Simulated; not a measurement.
# Na8Hg8, BLYP: a self-consistent calculation at fixed positions

Program: an electronic-structure code (development build), plane waves with its own PAW datasets. The cell is a slab in vacuum. It was generated, and needn't be a real material.

## Input

Lengths are in Å, energies in eV and positions fractional. Keys for the starting density, mixing and convergence are left out.

```yaml
crystal:
  lattice:
    - [8.292891, 0.0, 0.0]
    - [-1.350519, 8.273704, 0.0]
    - [0.0, 0.0, 18.967324]
  atoms:
    - { symbol: Na, position: [0.402207, 0.894082, 0.123383] }
    - { symbol: Na, position: [0.051463, 0.240759, 0.278131] }
    - { symbol: Na, position: [0.307481, 0.452586, 0.052056] }
    - { symbol: Na, position: [0.941789, 0.782521, 0.192502] }
    - { symbol: Hg, position: [0.078174, 0.762216, 0.020826] }
    - { symbol: Hg, position: [0.720678, 0.11164, 0.196569] }
    - { symbol: Hg, position: [0.604165, 0.568028, 0.127818] }
    - { symbol: Hg, position: [0.270202, 0.921434, 0.288798] }
    - { symbol: Hg, position: [0.087905, 0.115533, 0.11062] }
    - { symbol: Hg, position: [0.752291, 0.429448, 0.262994] }
    - { symbol: Hg, position: [0.634936, 0.244682, 0.049525] }
    - { symbol: Hg, position: [0.23146, 0.534639, 0.198603] }
    - { symbol: Na, position: [0.935028, 0.45226, 0.125659] }
    - { symbol: Na, position: [0.602986, 0.774575, 0.281684] }
    - { symbol: Na, position: [0.747559, 0.912512, 0.030407] }
    - { symbol: Na, position: [0.373304, 0.203445, 0.184151] }
kpoints:
  mp_grid: { grid: [3, 2, 1], shift: [0.0, 0.5, 0.0] }
magnetization:
  spin_polarized: true
scf:
  occupations: { method: fermi_dirac }
hamiltonian:
  pseudopotentials: { kind: paw }
  xc: blyp
basis:
  ecutwfc: 420
```

## Result

- Free energy: -122645.2528 eV per cell, -7665.3283 eV per atom (its zero depends on the PAW datasets)
- Energy extrapolated to zero smearing: -122645.1180 eV per cell
- Valence electrons: 232
- k-points at the start of the run: 3
- Spin: collinear, with every site's spin moment under 0.01 μB

Electrons near each atom are the smooth valence density's integral over a sphere (radii in Å: Na 1.40, Hg 1.40). The spheres may overlap, only waves up to 11 Å⁻¹ are summed, and the values aren't ionic charges.

| Atom | Electrons |
|---|---|
| Na 1 | 8.25 |
| Na 2 | 8.23 |
| Na 3 | 8.27 |
| Na 4 | 8.25 |
| Hg 5 | 18.50 |
| Hg 6 | 18.57 |
| Hg 7 | 18.57 |
| Hg 8 | 18.51 |
| Hg 9 | 18.55 |
| Hg 10 | 18.55 |
| Hg 11 | 18.53 |
| Hg 12 | 18.56 |
| Na 13 | 8.35 |
| Na 14 | 8.20 |
| Na 15 | 8.20 |
| Na 16 | 8.36 |

Long-wave Fourier components of the smooth valence density, as its integral over the cell times exp(-iG·r), in electrons:

| h k l | d, Å | Re | Im |
|---|---|---|---|
| 0 0 1 | 18.967 | 107 | -163 |
| 0 0 2 | 9.484 | -42.4 | -96.3 |
| 0 1 0 | 8.274 | -1.79 | -7.22 |
| 1 0 0 | 8.185 | 2.85 | 5.13 |
| 0 1 1 | 7.584 | -13.3 | 0.12 |
| 0 1 -1 | 7.584 | 7.38 | -8.45 |
| 1 0 1 | 7.515 | 7.54 | 8.15 |
| 1 0 -1 | 7.515 | 1.39 | 3.44 |
| 1 -1 0 | 6.353 | -16.0 | -17.6 |
| 0 0 3 | 6.322 | -15.0 | -1.02 |
| 0 1 2 | 6.235 | -9.46 | 18.3 |
| 0 1 -2 | 6.235 | 21.6 | -2.48 |
| 1 0 2 | 6.196 | 12.2 | 2.25 |
| 1 0 -2 | 6.196 | -0.71 | -1.92 |

This state isn't known to be the ground state.
